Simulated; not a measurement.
# O2S2La2Cu2, a composed functional: a self-consistent calculation at fixed positions

Program: an electronic-structure code (development build), plane waves with its own PAW datasets. The cell is strained, with displaced atoms. It was generated, and needn't be a real material.

## Input

Lengths are in Å, energies in eV and positions fractional. Keys for the starting density, mixing and convergence are left out.

```yaml
crystal:
  lattice:
    - [3.948702, 0.004965, 0.018956]
    - [0.004965, 3.974766, -0.027565]
    - [0.040401, -0.058751, 8.43847]
  atoms:
    - { symbol: O, position: [0.235999, 0.72661, 0.002914] }
    - { symbol: O, position: [0.734344, 0.271586, 0.014467] }
    - { symbol: S, position: [0.253057, 0.25828, 0.656715] }
    - { symbol: S, position: [0.743695, 0.736054, 0.355565] }
    - { symbol: La, position: [0.214921, 0.248285, 0.153379] }
    - { symbol: La, position: [0.723169, 0.759011, 0.852625] }
    - { symbol: Cu, position: [0.243197, 0.76277, 0.503356] }
    - { symbol: Cu, position: [0.743726, 0.223321, 0.508416] }
kpoints:
  mp_grid: { grid: [5, 5, 2], shift: [0.0, 0.5, 0.0] }
magnetization:
  spin_polarized: false
scf:
  occupations: { method: gaussian, width: 0.0116 }
  lower_state_search: "off"
hamiltonian:
  pseudopotentials: { kind: paw }
  xc: { exchange: slater, correlation: pbe }
basis:
  ecutwfc: 420
```

## Result

- Free energy: -27883.0112 eV per cell, -3485.3764 eV per atom (its zero depends on the PAW datasets)
- Energy extrapolated to zero smearing: -27883.0112 eV per cell
- Valence electrons: 84
- k-points at the start of the run: 26
- Spin: not polarised

Electrons near each atom are the smooth valence density's integral over a sphere (radii in Å: O 0.95, S 1.32, La 1.40, Cu 1.40). The spheres may overlap, only waves up to 11 Å⁻¹ are summed, and the values aren't ionic charges.

| Atom | Electrons |
|---|---|
| O 1 | 5.65 |
| O 2 | 5.65 |
| S 3 | 5.40 |
| S 4 | 5.40 |
| La 5 | 8.35 |
| La 6 | 8.29 |
| Cu 7 | 18.79 |
| Cu 8 | 18.80 |

Long-wave Fourier components of the smooth valence density, as the integral over the cell of the density times exp(-iG·r), in electrons:

| h k l | d, Å | Re | Im |
|---|---|---|---|
| 0 0 1 | 8.438 | -20.1 | 0.73 |
| 0 0 2 | 4.219 | 36.7 | -3.24 |
| 0 1 0 | 3.974 | 2.41 | 0.14 |
| 1 0 0 | 3.949 | 0.08 | 0.04 |
| 0 1 -1 | 3.615 | -1.83 | -0.76 |
| 1 0 1 | 3.590 | -2.86 | -1.63 |
| 0 1 1 | 3.576 | -7.67 | 0.28 |
| 1 0 -1 | 3.563 | 3.11 | 1.54 |
| 0 1 -2 | 2.913 | 15.7 | 1.02 |
| 1 0 2 | 2.897 | -10.1 | -0.86 |
| 0 1 2 | 2.873 | -10.7 | 0.81 |
| 1 0 -2 | 2.869 | 9.76 | 1.77 |
| 0 0 3 | 2.812 | -22.1 | 1.61 |
| 1 1 0 | 2.805 | 24.7 | 1.87 |

This state isn't known to be the ground state.
